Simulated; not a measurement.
# O2CoHo, PBE: a self-consistent calculation at fixed positions

Program: an electronic-structure code (development build), plane waves with its own PAW datasets. The cell is a known structure type with other elements put in, then strained and with its atoms displaced. It was generated, and needn't be a real material.

## Input

Lengths are in Å, energies in eV and positions fractional. Keys for the starting density, mixing and convergence are left out.

```yaml
crystal:
  lattice:
    - [1.58932, 2.736512, 0.003752]
    - [-1.576234, 2.728957, -0.005909]
    - [0.011715, -1.823895, 5.252035]
  atoms:
    - { symbol: O, position: [0.232005, 0.212248, 0.6664] }
    - { symbol: O, position: [0.783963, 0.804292, 0.339991] }
    - { symbol: Co, position: [0.972064, 0.021372, 0.000397] }
    - { symbol: Ho, position: [0.519646, 0.497221, 0.517013] }
kpoints:
  mp_grid: { grid: [7, 7, 4], shift: [0.5, 0.5, 0.5] }
magnetization:
  spin_polarized: false
scf:
  occupations: { method: fermi_dirac }
  lower_state_search: "off"
hamiltonian:
  pseudopotentials: { kind: paw }
  xc: pbe
basis:
  ecutwfc: 420
```

## Result

- Free energy: -17576.0509 eV per cell, -4394.0127 eV per atom (its zero depends on the PAW datasets)
- Energy extrapolated to zero smearing: -17575.7742 eV per cell
- Valence electrons: 50
- k-points at the start of the run: 98
- Spin: not polarised

Electrons near each atom are the smooth valence density's integral over a sphere (radii in Å: O 0.95, Co 1.39, Ho 1.40). The spheres may overlap, only waves up to 11 Å⁻¹ are summed, and the values aren't ionic charges.

| Atom | Electrons |
|---|---|
| O 1 | 5.85 |
| O 2 | 5.78 |
| Co 3 | 16.06 |
| Ho 4 | 20.37 |

Long-wave Fourier components of the smooth valence density, as its integral over the cell times exp(-iG·r), in electrons:

| h k l | d, Å | Re | Im |
|---|---|---|---|
| 0 0 1 | 5.251 | -8.16 | 1.97 |
| 1 0 0 | 2.706 | 0.54 | 3.58 |
| 1 1 -1 | 2.693 | 0.06 | 0.44 |
| 0 1 0 | 2.691 | 1.55 | -1.92 |
| 0 0 2 | 2.626 | 20.1 | -2.53 |
| 1 0 -1 | 2.588 | 16.1 | 2.08 |
| 0 1 -1 | 2.587 | 15.8 | 0.23 |
| 1 1 0 | 2.581 | 16.5 | -0.07 |
| 1 0 1 | 2.257 | 26.2 | -0.97 |
| 1 1 -2 | 2.246 | 26.8 | 1.29 |
| 0 1 1 | 2.240 | 25.7 | -2.73 |
| 0 1 -2 | 2.071 | 5.00 | -3.57 |
| 1 0 -2 | 2.065 | 5.22 | 0.85 |
| 1 1 1 | 2.064 | 5.75 | 1.78 |

This state isn't known to be the ground state.
